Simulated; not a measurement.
# K2ScF6Na, r2SCAN: a self-consistent calculation at fixed positions

Program: an electronic-structure code (development build), plane waves with its own PAW datasets. The cell is disordered. It was generated, and needn't be a real material.

## Input

Lengths are in Å, energies in eV and positions fractional. Keys for the starting density, mixing and convergence are left out.

```yaml
crystal:
  lattice:
    - [6.111596, 0.292002, 0.05963]
    - [0.109871, 5.239822, 0.616305]
    - [0.665008, -0.584689, 5.390622]
  atoms:
    - { symbol: K, position: [0.1611, 0.827327, 0.41651] }
    - { symbol: K, position: [0.187284, 0.33737, 0.969017] }
    - { symbol: Sc, position: [0.630563, 0.46701, 0.221105] }
    - { symbol: F, position: [0.453667, 0.621048, 0.688063] }
    - { symbol: F, position: [0.744339, 0.730289, 0.529781] }
    - { symbol: F, position: [0.570288, 0.955855, 0.678351] }
    - { symbol: F, position: [0.841351, 0.305817, 0.729305] }
    - { symbol: F, position: [0.428076, 0.259877, 0.548562] }
    - { symbol: F, position: [0.40028, 0.815783, 0.937657] }
    - { symbol: Na, position: [0.797552, 0.948273, 0.999117] }
kpoints:
  mp_grid: { grid: [3, 4, 4], shift: [0.5, 0.0, 0.0] }
magnetization:
  spin_polarized: false
scf:
  occupations: { method: fermi_dirac }
  lower_state_search: "off"
hamiltonian:
  pseudopotentials: { kind: paw }
  xc: r2scan
basis:
  ecutwfc: 500
```

## Result

- Free energy: -11565.7415 eV per cell, -1156.5742 eV per atom (its zero depends on the PAW datasets)
- Energy extrapolated to zero smearing: -11565.6526 eV per cell
- Valence electrons: 80
- k-points at the start of the run: 26
- Spin: not polarised

Electrons near each atom are the smooth valence density's integral over a sphere (radii in Å: K 1.40, Sc 1.40, F 0.96, Na 1.40). The spheres may overlap, only waves up to 11 Å⁻¹ are summed, and the values aren't ionic charges.

| Atom | Electrons |
|---|---|
| K 1 | 7.84 |
| K 2 | 7.87 |
| Sc 3 | 9.16 |
| F 4 | 6.68 |
| F 5 | 6.65 |
| F 6 | 6.66 |
| F 7 | 6.64 |
| F 8 | 6.64 |
| F 9 | 6.68 |
| Na 10 | 8.27 |

Long-wave Fourier components of the smooth valence density, as its integral over the cell times exp(-iG·r), in electrons:

| h k l | d, Å | Re | Im |
|---|---|---|---|
| 1 0 0 | 6.056 | -17.5 | 7.56 |
| 0 0 1 | 5.419 | -2.85 | 13.7 |
| 0 1 0 | 5.264 | -0.76 | 6.88 |
| 1 0 1 | 4.317 | 4.94 | -8.03 |
| 1 1 0 | 4.115 | 2.17 | -3.74 |
| 1 -1 0 | 3.845 | 4.58 | 7.13 |
| 1 0 -1 | 3.808 | 6.82 | 5.65 |
| 0 1 1 | 3.781 | 4.22 | 0.64 |
| 0 1 -1 | 3.771 | 1.51 | -8.87 |
| 1 1 1 | 3.425 | 2.55 | -9.08 |
| 1 -1 1 | 3.258 | -19.0 | 9.07 |
| 1 1 -1 | 3.147 | -3.12 | 5.24 |
| 2 0 0 | 3.028 | -6.52 | 2.72 |
| 1 -1 -1 | 3.027 | 15.4 | 24.4 |

This state isn't known to be the ground state.
